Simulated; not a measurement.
# Ag5S4PCl2, a composed functional: a self-consistent calculation at fixed positions

Program: an electronic-structure code (development build), plane waves with its own PAW datasets. The cell is strained, with displaced atoms. It was generated, and needn't be a real material.

## Input

Lengths are in Å, energies in eV and positions fractional. Keys for the starting density, mixing and convergence are left out.

```yaml
crystal:
  lattice:
    - [-7.323595, -0.154342, -0.167854]
    - [0.142134, 0.047392, 6.175517]
    - [0.186927, 5.279374, 3.129772]
  atoms:
    - { symbol: Ag, position: [0.476496, 0.446407, 0.970207] }
    - { symbol: Ag, position: [0.791205, 0.716105, 0.380273] }
    - { symbol: Ag, position: [0.233051, 0.076807, 0.630709] }
    - { symbol: Ag, position: [0.20036, 0.676092, 0.32769] }
    - { symbol: Ag, position: [0.809333, 0.039196, 0.622634] }
    - { symbol: S, position: [0.990955, 0.405272, 0.716423] }
    - { symbol: S, position: [0.005203, 0.106688, 0.277601] }
    - { symbol: P, position: [0.010073, 0.48849, 0.980753] }
    - { symbol: S, position: [0.238767, 0.653259, 0.982148] }
    - { symbol: S, position: [0.763118, 0.678393, 0.974142] }
    - { symbol: Cl, position: [0.494866, 0.91252, 0.392714] }
    - { symbol: Cl, position: [0.50116, 0.301229, 0.667309] }
kpoints:
  mp_grid: { grid: [3, 4, 4], shift: [0.0, 0.0, 0.0] }
magnetization:
  spin_polarized: false
scf:
  occupations: { method: cold, width: 0.0245 }
  lower_state_search: "off"
hamiltonian:
  pseudopotentials: { kind: paw }
  xc: { exchange: b88, correlation: lyp }
basis:
  ecutwfc: 420
```

## Result

- Free energy: -44584.6626 eV per cell, -3715.3886 eV per atom (its zero depends on the PAW datasets)
- Energy extrapolated to zero smearing: -44584.6626 eV per cell
- Valence electrons: 138
- k-points at the start of the run: 26
- Spin: not polarised

Electrons near each atom are the smooth valence density's integral over a sphere (radii in Å: Ag 1.40, S 1.32, P 1.39, Cl 1.28). The spheres may overlap, only waves up to 11 Å⁻¹ are summed, and the values aren't ionic charges.

| Atom | Electrons |
|---|---|
| Ag 1 | 18.17 |
| Ag 2 | 18.08 |
| Ag 3 | 18.12 |
| Ag 4 | 18.14 |
| Ag 5 | 18.22 |
| S 6 | 5.69 |
| S 7 | 5.51 |
| P 8 | 5.77 |
| S 9 | 6.02 |
| S 10 | 5.60 |
| Cl 11 | 6.24 |
| Cl 12 | 6.29 |

Long-wave Fourier components of the smooth valence density, as its integral over the cell times exp(-iG·r), in electrons:

| h k l | d, Å | Re | Im |
|---|---|---|---|
| 1 0 0 | 7.313 | 3.55 | -3.69 |
| 0 1 1 | 5.353 | -2.82 | 7.90 |
| 0 1 0 | 5.287 | -1.02 | 13.5 |
| 0 0 1 | 5.252 | -23.0 | 3.78 |
| 1 -1 -1 | 4.451 | 1.95 | -13.0 |
| 1 0 -1 | 4.354 | -14.9 | -0.77 |
| 1 -1 0 | 4.321 | 18.2 | -2.52 |
| 1 1 0 | 4.250 | 6.18 | 14.8 |
| 1 1 1 | 4.199 | 20.2 | 6.75 |
| 1 0 1 | 4.182 | -18.3 | -11.4 |
| 2 0 0 | 3.656 | -23.4 | 9.71 |
| 2 -1 -1 | 3.109 | -19.0 | 22.1 |
| 0 2 1 | 3.085 | 1.19 | 46.7 |
| 0 1 2 | 3.064 | -47.2 | -30.9 |

This state isn't known to be the ground state.
